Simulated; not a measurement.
# Ag12Sn4Sr4, a composed functional: a self-consistent calculation at fixed positions

Program: an electronic-structure code (development build), plane waves with its own PAW datasets. The cell is disordered. It was generated, and needn't be a real material.

## Input

Lengths are in Å, energies in eV and positions fractional. Keys for the starting density, mixing and convergence are left out.

```yaml
crystal:
  lattice:
    - [7.483035, -0.851652, -0.429638]
    - [-0.674743, 8.156701, 2.352158]
    - [0.32551, -0.749216, 8.301688]
  atoms:
    - { symbol: Ag, position: [0.581404, 0.77267, 0.220345] }
    - { symbol: Ag, position: [0.401198, 0.969972, 0.987295] }
    - { symbol: Ag, position: [0.642056, 0.892955, 0.515456] }
    - { symbol: Ag, position: [0.910266, 0.694107, 0.17295] }
    - { symbol: Ag, position: [0.538675, 0.115058, 0.256925] }
    - { symbol: Ag, position: [0.826608, 0.830989, 0.825739] }
    - { symbol: Ag, position: [0.92883, 0.203385, 0.301041] }
    - { symbol: Ag, position: [0.695101, 0.410153, 0.369563] }
    - { symbol: Ag, position: [0.454432, 0.67335, 0.835205] }
    - { symbol: Ag, position: [0.508695, 0.39558, 0.667453] }
    - { symbol: Ag, position: [0.150004, 0.976935, 0.238931] }
    - { symbol: Ag, position: [0.790419, 0.058511, 0.030394] }
    - { symbol: Sn, position: [0.640888, 0.110939, 0.721237] }
    - { symbol: Sn, position: [0.954972, 0.778256, 0.528689] }
    - { symbol: Sn, position: [0.333419, 0.352983, 0.250501] }
    - { symbol: Sn, position: [0.244236, 0.642542, 0.116582] }
    - { symbol: Sr, position: [0.717988, 0.418078, 0.989554] }
    - { symbol: Sr, position: [0.282675, 0.635483, 0.492931] }
    - { symbol: Sr, position: [0.183488, 0.256737, 0.923784] }
    - { symbol: Sr, position: [0.222194, 0.100163, 0.573015] }
kpoints:
  mp_grid: { grid: [3, 3, 3], shift: [0.5, 0.0, 0.5] }
magnetization:
  spin_polarized: false
scf:
  occupations: { method: fermi_dirac }
  lower_state_search: "off"
hamiltonian:
  pseudopotentials: { kind: paw }
  xc: { exchange: { slater: 0.12, pbe: 0.88 }, correlation: pbe }
basis:
  ecutwfc: 420
```

## Result

- Free energy: -128927.2652 eV per cell, -6446.3633 eV per atom (its zero depends on the PAW datasets)
- Energy extrapolated to zero smearing: -128927.1223 eV per cell
- Valence electrons: 324
- k-points at the start of the run: 14
- Spin: not polarised

Electrons near each atom are the smooth valence density's integral over a sphere (radii in Å: Ag 1.40, Sn 1.40, Sr 1.40). The spheres may overlap, only waves up to 11 Å⁻¹ are summed, and the values aren't ionic charges.

| Atom | Electrons |
|---|---|
| Ag 1 | 18.06 |
| Ag 2 | 18.10 |
| Ag 3 | 18.09 |
| Ag 4 | 18.06 |
| Ag 5 | 18.09 |
| Ag 6 | 18.00 |
| Ag 7 | 17.98 |
| Ag 8 | 17.99 |
| Ag 9 | 18.00 |
| Ag 10 | 18.09 |
| Ag 11 | 18.05 |
| Ag 12 | 18.09 |
| Sn 13 | 12.24 |
| Sn 14 | 12.26 |
| Sn 15 | 12.37 |
| Sn 16 | 12.35 |
| Sr 17 | 8.04 |
| Sr 18 | 8.11 |
| Sr 19 | 8.06 |
| Sr 20 | 8.09 |

Long-wave Fourier components of the smooth valence density, as its integral over the cell times exp(-iG·r), in electrons:

| h k l | d, Å | Re | Im |
|---|---|---|---|
| 0 0 1 | 8.193 | 14.7 | -51.1 |
| 0 1 0 | 8.191 | 41.8 | 19.9 |
| 1 0 0 | 7.384 | -45.0 | 38.2 |
| 0 1 1 | 6.428 | 3.57 | 4.73 |
| 1 -1 0 | 6.145 | 13.4 | 6.25 |
| 1 0 1 | 5.571 | -3.03 | -33.6 |
| 1 0 -1 | 5.402 | 5.41 | 14.5 |
| 0 1 -1 | 5.314 | 26.6 | 21.4 |
| 1 -1 -1 | 5.213 | 0.19 | -4.00 |
| 1 1 0 | 4.999 | 5.63 | 22.2 |
| 1 -1 1 | 4.664 | -25.4 | 35.6 |
| 1 1 1 | 4.551 | -27.3 | -4.84 |
| 0 0 2 | 4.096 | -35.0 | -3.88 |
| 0 2 0 | 4.095 | -14.6 | 1.34 |

This state isn't known to be the ground state.
